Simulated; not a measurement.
# PIr, LDA: a self-consistent calculation at fixed positions

Program: an electronic-structure code (development build), plane waves with its own PAW datasets. The cell is a known structure type with other elements put in, at an estimated volume. It was generated, and needn't be a real material.

## Input

Lengths are in Å, energies in eV and positions fractional. Keys for the starting density, mixing and convergence are left out.

```yaml
crystal:
  lattice:
    - [3.020618, 0.0, 0.0]
    - [0.0, 3.020618, 0.0]
    - [0.0, 0.0, 3.020618]
  atoms:
    - { symbol: P, position: [0.0, 0.0, 0.0] }
    - { symbol: Ir, position: [0.5, 0.5, 0.5] }
kpoints:
  mp_grid: { grid: [6, 6, 6], shift: [0.5, 0.5, 0.5] }
magnetization:
  spin_polarized: false
scf:
  occupations: { method: fermi_dirac }
  lower_state_search: "off"
hamiltonian:
  pseudopotentials: { kind: paw }
  xc: lda
basis:
  ecutwfc: 420
```

## Result

- Free energy: -12389.0991 eV per cell, -6194.5496 eV per atom (its zero depends on the PAW datasets)
- Energy extrapolated to zero smearing: -12389.0580 eV per cell
- Valence electrons: 22
- k-points at the start of the run: 10
- Spin: not polarised

Electrons near each atom are the smooth valence density's integral over a sphere (radii in Å: P 1.39, Ir 1.40). The spheres may overlap, only waves up to 11 Å⁻¹ are summed, and the values aren't ionic charges.

| Atom | Electrons |
|---|---|
| P 1 | 4.78 |
| Ir 2 | 16.08 |

Long-wave Fourier components of the smooth valence density, as its integral over the cell times exp(-iG·r), in electrons:

| h k l | d, Å | Re | Im |
|---|---|---|---|
| 0 0 1 | 3.021 | -8.27 | 0.00 |
| 0 1 0 | 3.021 | -8.27 | 0.00 |
| 1 0 0 | 3.021 | -8.27 | 0.00 |
| 0 1 1 | 2.136 | 6.87 | 0.00 |
| 0 1 -1 | 2.136 | 6.87 | 0.00 |
| 1 0 1 | 2.136 | 6.87 | 0.00 |
| 1 0 -1 | 2.136 | 6.87 | 0.00 |
| 1 1 0 | 2.136 | 6.87 | 0.00 |
| 1 -1 0 | 2.136 | 6.87 | 0.00 |
| 1 1 1 | 1.744 | -4.25 | 0.00 |
| 1 1 -1 | 1.744 | -4.25 | 0.00 |
| 1 -1 1 | 1.744 | -4.25 | 0.00 |
| 1 -1 -1 | 1.744 | -4.25 | 0.00 |
| 0 0 2 | 1.510 | 2.76 | 0.00 |

This state isn't known to be the ground state.
